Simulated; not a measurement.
# Cd2In3S8, PBEsol: a self-consistent calculation at fixed positions

Program: an electronic-structure code (development build), plane waves with its own PAW datasets. The cell is a crystal's, with a point defect. It was generated, and needn't be a real material.

## Input

Lengths are in Å, energies in eV and positions fractional. Keys for the starting density, mixing and convergence are left out.

```yaml
crystal:
  lattice:
    - [-0.001364, 5.226571, 5.225023]
    - [5.281018, 0.005718, 5.217941]
    - [5.357659, 5.296131, -0.070923]
  atoms:
    - { symbol: Cd, position: [0.991378, 0.014396, 0.008979] }
    - { symbol: Cd, position: [0.235024, 0.255102, 0.245217] }
    - { symbol: In, position: [0.133992, 0.630584, 0.632538] }
    - { symbol: In, position: [0.617481, 0.628528, 0.148952] }
    - { symbol: In, position: [0.629668, 0.120776, 0.627783] }
    - { symbol: S, position: [0.385666, 0.374248, 0.393251] }
    - { symbol: S, position: [0.403428, 0.873798, 0.857581] }
    - { symbol: S, position: [0.391266, 0.388441, 0.834123] }
    - { symbol: S, position: [0.860623, 0.400778, 0.865871] }
    - { symbol: S, position: [0.854999, 0.379709, 0.37889] }
    - { symbol: S, position: [0.849274, 0.876526, 0.852734] }
    - { symbol: S, position: [0.361333, 0.853725, 0.393133] }
    - { symbol: S, position: [0.85728, 0.84987, 0.400802] }
kpoints:
  mp_grid: { grid: [3, 3, 3], shift: [0.0, 0.0, 0.0] }
magnetization:
  spin_polarized: false
scf:
  occupations: { method: fermi_dirac }
  lower_state_search: "off"
hamiltonian:
  pseudopotentials: { kind: paw }
  xc: pbesol
basis:
  ecutwfc: 420
```

## Result

- Free energy: -40026.1758 eV per cell, -3078.9366 eV per atom (its zero depends on the PAW datasets)
- Energy extrapolated to zero smearing: -40026.0110 eV per cell
- Valence electrons: 127
- k-points at the start of the run: 14
- Spin: not polarised

Electrons near each atom are the smooth valence density's integral over a sphere (radii in Å: Cd 1.40, In 1.40, S 1.32). The spheres may overlap, only waves up to 11 Å⁻¹ are summed, and the values aren't ionic charges.

| Atom | Electrons |
|---|---|
| Cd 1 | 18.87 |
| Cd 2 | 18.91 |
| In 3 | 11.64 |
| In 4 | 11.54 |
| In 5 | 11.69 |
| S 6 | 5.35 |
| S 7 | 5.21 |
| S 8 | 5.28 |
| S 9 | 5.21 |
| S 10 | 5.36 |
| S 11 | 5.44 |
| S 12 | 5.36 |
| S 13 | 5.17 |

Long-wave Fourier components of the smooth valence density, as its integral over the cell times exp(-iG·r), in electrons:

| h k l | d, Å | Re | Im |
|---|---|---|---|
| 0 0 1 | 6.178 | 6.27 | -8.28 |
| 1 0 0 | 6.071 | 8.44 | -6.96 |
| 1 1 1 | 6.069 | -11.6 | -7.40 |
| 0 1 0 | 6.061 | 8.04 | -9.04 |
| 0 1 1 | 5.319 | 0.67 | 7.78 |
| 1 0 1 | 5.258 | 1.36 | 7.85 |
| 1 1 0 | 5.256 | 0.84 | 8.51 |
| 1 0 -1 | 3.766 | 22.1 | 2.75 |
| 1 1 2 | 3.766 | 39.7 | -0.96 |
| 0 1 -1 | 3.740 | 22.1 | -3.40 |
| 1 -1 0 | 3.713 | 21.3 | 4.92 |
| 1 2 1 | 3.712 | 38.6 | -4.52 |
| 2 1 1 | 3.695 | 39.1 | 3.83 |
| 0 1 2 | 3.230 | 20.7 | 13.8 |

This state isn't known to be the ground state.
